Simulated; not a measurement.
# AlAsN4, r2SCAN: a self-consistent calculation at fixed positions

Program: an electronic-structure code (development build), plane waves with its own PAW datasets. The cell is a known structure type with other elements put in, then strained and with its atoms displaced. It was generated, and needn't be a real material.

## Input

Lengths are in Å, energies in eV and positions fractional. Keys for the starting density, mixing and convergence are left out.

```yaml
crystal:
  lattice:
    - [-2.53226, 2.362735, 3.41956]
    - [2.559968, -2.41755, 3.480458]
    - [2.633, 2.518289, -3.460011]
  atoms:
    - { symbol: Al, position: [0.996881, 0.99764, 0.001355] }
    - { symbol: As, position: [0.261733, 0.747884, 0.497241] }
    - { symbol: "N", position: [0.394303, 0.348639, 0.507729] }
    - { symbol: "N", position: [0.645483, 0.152414, 0.04008] }
    - { symbol: "N", position: [0.850566, 0.889433, 0.498588] }
    - { symbol: "N", position: [0.106105, 0.613652, 0.957066] }
kpoints:
  mp_grid: { grid: [5, 4, 5], shift: [0.5, 0.5, 0.0] }
magnetization:
  spin_polarized: false
scf:
  occupations: { method: cold, width: 0.0212 }
  lower_state_search: "off"
hamiltonian:
  pseudopotentials: { kind: paw }
  xc: r2scan
basis:
  ecutwfc: 500
```

## Result

- Free energy: -6933.0592 eV per cell, -1155.5099 eV per atom (its zero depends on the PAW datasets)
- Energy extrapolated to zero smearing: -6933.0590 eV per cell
- Valence electrons: 38
- k-points at the start of the run: 50
- Spin: not polarised

Electrons near each atom are the smooth valence density's integral over a sphere (radii in Å: Al 1.40, As 1.40, N 1.02). The spheres may overlap, only waves up to 11 Å⁻¹ are summed, and the values aren't ionic charges.

| Atom | Electrons |
|---|---|
| Al 1 | 2.83 |
| As 2 | 13.95 |
| N 3 | 4.44 |
| N 4 | 4.45 |
| N 5 | 4.44 |
| N 6 | 4.46 |

Long-wave Fourier components of the smooth valence density, as its integral over the cell times exp(-iG·r), in electrons:

| h k l | d, Å | Re | Im |
|---|---|---|---|
| 0 1 0 | 4.164 | 0.94 | 10.3 |
| 1 0 -1 | 4.131 | 1.94 | 10.2 |
| 0 1 -1 | 4.014 | 0.82 | -9.85 |
| 1 0 0 | 3.952 | 0.03 | -9.88 |
| 0 0 1 | 3.628 | -10.3 | 0.02 |
| 1 -1 0 | 3.485 | -10.1 | 0.46 |
| 1 1 -1 | 3.450 | -8.90 | 0.90 |
| 1 -1 -1 | 2.595 | -1.93 | -1.13 |
| 1 1 -2 | 2.508 | 8.77 | 10.0 |
| 1 1 0 | 2.492 | 8.86 | 10.3 |
| 0 2 -1 | 2.473 | 8.73 | -10.5 |
| 1 -1 1 | 2.439 | -1.55 | -0.68 |
| 2 0 -1 | 2.431 | 8.73 | -11.8 |
| 1 0 -2 | 2.208 | -2.48 | -8.77 |

This state isn't known to be the ground state.
